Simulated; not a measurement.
# OTi, a composed functional: a self-consistent calculation at fixed positions

Program: an electronic-structure code (development build), plane waves with its own PAW datasets. The system is an isolated atom, molecule or cluster in a periodic box.

## Input

Lengths are in Å, energies in eV and positions fractional. Keys for the starting density, mixing and convergence are left out.

```yaml
crystal:
  lattice:
    - [11.982627, 0.0, 0.0]
    - [0.0, 9.754325, 0.0]
    - [0.0, 0.0, 11.793611]
  atoms:
    - { symbol: O, position: [0.383633, 0.817021, 0.704658] }
    - { symbol: Ti, position: [0.189912, 0.946249, 0.729734] }
kpoints:
  mp_grid: { grid: [1, 1, 1], shift: [0.0, 0.0, 0.0] }
magnetization:
  spin_polarized: false
scf:
  occupations: { method: fermi_dirac, width: 0.0137 }
  lower_state_search: "off"
hamiltonian:
  pseudopotentials: { kind: paw }
  xc:
    exchange: { pbe: { weight: 1.0, kappa: 0.879, mu: 0.275 } }
    correlation: lda
basis:
  ecutwfc: 420
```

## Result

- Free energy: -3111.9800 eV per cell, -1555.9900 eV per atom (its zero depends on the PAW datasets)
- Energy extrapolated to zero smearing: -3111.9611 eV per cell
- Valence electrons: 18
- k-points at the start of the run: 1
- Spin: not polarised

Electrons near each atom are the smooth valence density's integral over a sphere (radii in Å: O 0.95, Ti 1.40). The spheres may overlap, only waves up to 11 Å⁻¹ are summed, and the values aren't ionic charges.

| Atom | Electrons |
|---|---|
| O 1 | 5.23 |
| Ti 2 | 10.29 |

Long-wave Fourier components of the smooth valence density, as its integral over the cell times exp(-iG·r), in electrons:

| h k l | d, Å | Re | Im |
|---|---|---|---|
| 1 0 0 | 11.983 | -0.73 | -14.5 |
| 0 0 1 | 11.794 | -3.19 | 17.0 |
| 0 1 0 | 9.754 | 12.8 | 9.36 |
| 1 0 1 | 8.405 | 14.6 | 1.84 |
| 1 0 -1 | 8.405 | -13.0 | 3.01 |
| 1 1 0 | 7.565 | 8.70 | -13.7 |
| 1 -1 0 | 7.565 | -5.28 | -7.97 |
| 0 1 1 | 7.516 | -10.8 | 10.1 |
| 0 1 -1 | 7.516 | 6.85 | -14.1 |
| 1 1 1 | 6.367 | 11.6 | 10.9 |
| 1 1 -1 | 6.367 | -14.3 | -5.74 |
| 1 -1 1 | 6.367 | 9.19 | -4.29 |
| 1 -1 -1 | 6.367 | -6.22 | 5.53 |
| 2 0 0 | 5.991 | -6.69 | -0.91 |

This state isn't known to be the ground state.
